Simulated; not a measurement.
# GdEu12, a composed functional: a self-consistent calculation at fixed positions

Program: an electronic-structure code (development build), plane waves with its own PAW datasets. The cell is a known structure type with other elements put in, at an estimated volume. It was generated, and needn't be a real material.

## Input

Lengths are in Å, energies in eV and positions fractional. Keys for the starting density, mixing and convergence are left out.

```yaml
crystal:
  lattice:
    - [0.0, 0.0, 6.279345]
    - [5.662178, -5.662178, 3.139672]
    - [5.662178, 5.662178, -3.139672]
  atoms:
    - { symbol: Gd, position: [0.0, 0.0, 0.0] }
    - { symbol: Eu, position: [0.0, 0.36, 0.36] }
    - { symbol: Eu, position: [0.36, 0.64, 0.36] }
    - { symbol: Eu, position: [0.0, 0.64, 0.64] }
    - { symbol: Eu, position: [0.64, 0.36, 0.64] }
    - { symbol: Eu, position: [0.5, 0.78, 0.78] }
    - { symbol: Eu, position: [0.28, 0.22, 0.78] }
    - { symbol: Eu, position: [0.5, 0.22, 0.22] }
    - { symbol: Eu, position: [0.72, 0.78, 0.22] }
    - { symbol: Eu, position: [0.5, 0.0, 0.5] }
    - { symbol: Eu, position: [0.5, 0.5, 0.0] }
    - { symbol: Eu, position: [0.0, 0.0, 0.5] }
    - { symbol: Eu, position: [0.0, 0.5, 0.0] }
kpoints:
  mp_grid: { grid: [4, 3, 3], shift: [0.5, 0.5, 0.5] }
magnetization:
  spin_polarized: false
scf:
  occupations: { method: fermi_dirac }
  lower_state_search: "off"
hamiltonian:
  pseudopotentials: { kind: paw }
  xc: { exchange: slater, correlation: pbe }
basis:
  ecutwfc: 420
```

## Result

- Free energy: -110891.2866 eV per cell, -8530.0990 eV per atom (its zero depends on the PAW datasets)
- Energy extrapolated to zero smearing: -110886.6125 eV per cell
- Valence electrons: 222
- k-points at the start of the run: 12
- Spin: not polarised

Electrons near each atom are the smooth valence density's integral over a sphere (radii in Å: Gd 1.40, Eu 1.40). The spheres may overlap, only waves up to 11 Å⁻¹ are summed, and the values aren't ionic charges.

| Atom | Electrons |
|---|---|
| Gd 1 | 15.65 |
| Eu 2 | 14.80 |
| Eu 3 | 14.80 |
| Eu 4 | 14.80 |
| Eu 5 | 14.80 |
| Eu 6 | 14.86 |
| Eu 7 | 14.86 |
| Eu 8 | 14.86 |
| Eu 9 | 14.86 |
| Eu 10 | 14.94 |
| Eu 11 | 14.94 |
| Eu 12 | 14.94 |
| Eu 13 | 14.94 |

Long-wave Fourier components of the smooth valence density, as its integral over the cell times exp(-iG·r), in electrons:

| h k l | d, Å | Re | Im |
|---|---|---|---|
| 0 1 0 | 8.008 | -11.4 | 0.00 |
| 0 0 1 | 8.008 | -11.4 | 0.00 |
| 0 1 1 | 5.662 | -16.6 | 0.00 |
| 0 1 -1 | 5.662 | -16.6 | 0.00 |
| 1 0 -1 | 5.492 | -8.12 | 0.00 |
| 1 1 0 | 5.492 | -8.12 | 0.00 |
| 1 1 -1 | 5.492 | -8.12 | 0.00 |
| 1 0 0 | 5.492 | -8.12 | 0.00 |
| 0 2 0 | 4.004 | 7.45 | 0.00 |
| 0 0 2 | 4.004 | 7.45 | 0.00 |
| 1 0 1 | 3.942 | 10.9 | 0.00 |
| 1 0 -2 | 3.942 | 10.9 | 0.00 |
| 1 1 1 | 3.942 | 10.9 | 0.00 |
| 1 1 -2 | 3.942 | 10.9 | 0.00 |

This state isn't known to be the ground state.
